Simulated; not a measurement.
# Ni2Na4O4, PBE +U: a self-consistent calculation at fixed positions

Program: an electronic-structure code (development build), plane waves with its own PAW datasets. The cell is strained, with displaced atoms. It was generated, and needn't be a real material.

## Input

Lengths are in Å, energies in eV and positions fractional. Keys for the starting density, mixing and convergence are left out.

```yaml
crystal:
  lattice:
    - [2.879643, 0.02709, -0.014547]
    - [1.391117, -5.099941, -0.01889]
    - [0.042712, -0.018972, -8.219531]
  atoms:
    - { symbol: Ni, position: [0.136823, 0.770481, 0.001718] }
    - { symbol: Ni, position: [0.868297, 0.259285, 0.500107] }
    - { symbol: Na, position: [0.376383, 0.218885, 0.155251] }
    - { symbol: Na, position: [0.601804, 0.793148, 0.658887] }
    - { symbol: Na, position: [0.165037, 0.690255, 0.329625] }
    - { symbol: Na, position: [0.830937, 0.292553, 0.837172] }
    - { symbol: O, position: [0.483063, 0.027249, 0.415162] }
    - { symbol: O, position: [0.502289, 0.963507, 0.907786] }
    - { symbol: O, position: [0.290046, 0.42631, 0.596399] }
    - { symbol: O, position: [0.73293, 0.571604, 0.097588] }
kpoints:
  mp_grid: { grid: [6, 4, 3], shift: [0.5, 0.5, 0.0] }
magnetization:
  spin_polarized: true
scf:
  occupations: { method: fermi_dirac, width: 0.0444 }
hamiltonian:
  pseudopotentials: { kind: paw }
  xc: pbe
  hubbard:
    projectors: all-electron-ortho-atomic
    sites: [{ species: Ni, l: d, u: 2.57, j: 0.65 }]
    double_counting: amf
basis:
  ecutwfc: 420
```

## Result

- Free energy: -19897.2201 eV per cell, -1989.7220 eV per atom (its zero depends on the PAW datasets)
- Energy extrapolated to zero smearing: -19897.2201 eV per cell
- Valence electrons: 96
- k-points at the start of the run: 36
- Spin: collinear
- Total spin moment of the cell: about 0.0 μB

Electrons near each atom are the smooth valence density's integral over a sphere (radii in Å: Ni 1.38, Na 1.40, O 0.95). The spheres may overlap, only waves up to 11 Å⁻¹ are summed, and the values aren't ionic charges. The spin moments are the program's own, from other spheres that don't overlap.

| Atom | Electrons | Spin moment, μB |
|---|---|---|
| Ni 1 | 18.32 | 0.01 |
| Ni 2 | 18.28 | 0.00 |
| Na 3 | 8.47 | 0.00 |
| Na 4 | 8.49 | 0.00 |
| Na 5 | 8.44 | 0.00 |
| Na 6 | 8.46 | 0.00 |
| O 7 | 5.62 | 0.01 |
| O 8 | 5.70 | 0.00 |
| O 9 | 5.69 | -0.01 |
| O 10 | 5.65 | 0.00 |

Long-wave Fourier components of the smooth valence density, as its integral over the cell times exp(-iG·r), in electrons:

| h k l | d, Å | Re | Im |
|---|---|---|---|
| 0 0 1 | 8.219 | 0.32 | -0.10 |
| 0 1 0 | 5.113 | 0.75 | -0.25 |
| 0 1 1 | 4.351 | 4.61 | 22.5 |
| 0 1 -1 | 4.332 | 0.79 | 19.7 |
| 0 0 2 | 4.110 | 25.4 | -1.57 |
| 0 1 2 | 3.211 | 3.30 | 8.83 |
| 0 1 -2 | 3.196 | 2.81 | -10.3 |
| 1 0 0 | 2.785 | 3.84 | -1.15 |
| 1 1 0 | 2.758 | 7.23 | -2.44 |
| 0 0 3 | 2.740 | -0.59 | 0.07 |
| 1 0 1 | 2.645 | -11.4 | -12.3 |
| 1 0 -1 | 2.631 | 12.5 | -9.65 |
| 1 1 1 | 2.623 | 12.2 | 8.70 |
| 1 1 -1 | 2.606 | -8.63 | 7.43 |

This state isn't known to be the ground state.
